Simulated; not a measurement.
# YB2Ru2Pd, PBE: a self-consistent calculation at fixed positions

Program: an electronic-structure code (development build), plane waves with its own PAW datasets. The cell is a crystal's, with a point defect. It was generated, and needn't be a real material.

## Input

Lengths are in Å, energies in eV and positions fractional. Keys for the starting density, mixing and convergence are left out.

```yaml
crystal:
  lattice:
    - [5.700637, 0.016979, 0.11131]
    - [-2.835614, 4.733232, -0.101319]
    - [0.061493, -0.02913, 3.031612]
  atoms:
    - { symbol: "Y", position: [0.001389, 0.002856, 0.985019] }
    - { symbol: B, position: [0.330657, 0.661523, 0.997134] }
    - { symbol: B, position: [0.658873, 0.332584, 0.99763] }
    - { symbol: Ru, position: [0.497424, 0.996239, 0.507503] }
    - { symbol: Ru, position: [0.501296, 0.508714, 0.489562] }
    - { symbol: Pd, position: [0.997961, 0.492247, 0.492851] }
kpoints:
  mp_grid: { grid: [4, 4, 6], shift: [0.0, 0.0, 0.0] }
magnetization:
  spin_polarized: false
scf:
  occupations: { method: fermi_dirac }
  lower_state_search: "off"
hamiltonian:
  pseudopotentials: { kind: paw }
  xc: pbe
basis:
  ecutwfc: 420
```

## Result

- Free energy: -22893.5196 eV per cell, -3815.5866 eV per atom (its zero depends on the PAW datasets)
- Energy extrapolated to zero smearing: -22893.4693 eV per cell
- Valence electrons: 67
- k-points at the start of the run: 52
- Spin: not polarised

Electrons near each atom are the smooth valence density's integral over a sphere (radii in Å: Y 1.40, B 1.15, Ru 1.40, Pd 1.40). The spheres may overlap, only waves up to 11 Å⁻¹ are summed, and the values aren't ionic charges.

| Atom | Electrons |
|---|---|
| Y 1 | 8.93 |
| B 2 | 3.06 |
| B 3 | 2.99 |
| Ru 4 | 15.45 |
| Ru 5 | 15.44 |
| Pd 6 | 17.64 |

Long-wave Fourier components of the smooth valence density, as its integral over the cell times exp(-iG·r), in electrons:

| h k l | d, Å | Re | Im |
|---|---|---|---|
| 1 0 0 | 4.898 | -5.45 | -0.06 |
| 1 -1 0 | 4.869 | -9.20 | 1.29 |
| 0 1 0 | 4.741 | -9.27 | 0.10 |
| 0 0 1 | 3.029 | -23.1 | -0.16 |
| 2 -1 0 | 2.849 | -3.90 | 0.11 |
| 1 1 0 | 2.772 | -3.92 | -1.59 |
| 1 -2 0 | 2.756 | 0.01 | -1.42 |
| 1 -1 1 | 2.625 | 13.7 | -0.90 |
| 1 0 1 | 2.605 | 9.73 | -0.06 |
| 0 1 -1 | 2.576 | 13.3 | -2.03 |
| 1 0 -1 | 2.549 | 9.38 | -0.21 |
| 0 1 1 | 2.531 | 13.1 | 1.51 |
| 1 -1 -1 | 2.523 | 13.1 | -0.67 |
| 2 0 0 | 2.449 | 28.1 | 0.26 |

This state isn't known to be the ground state.
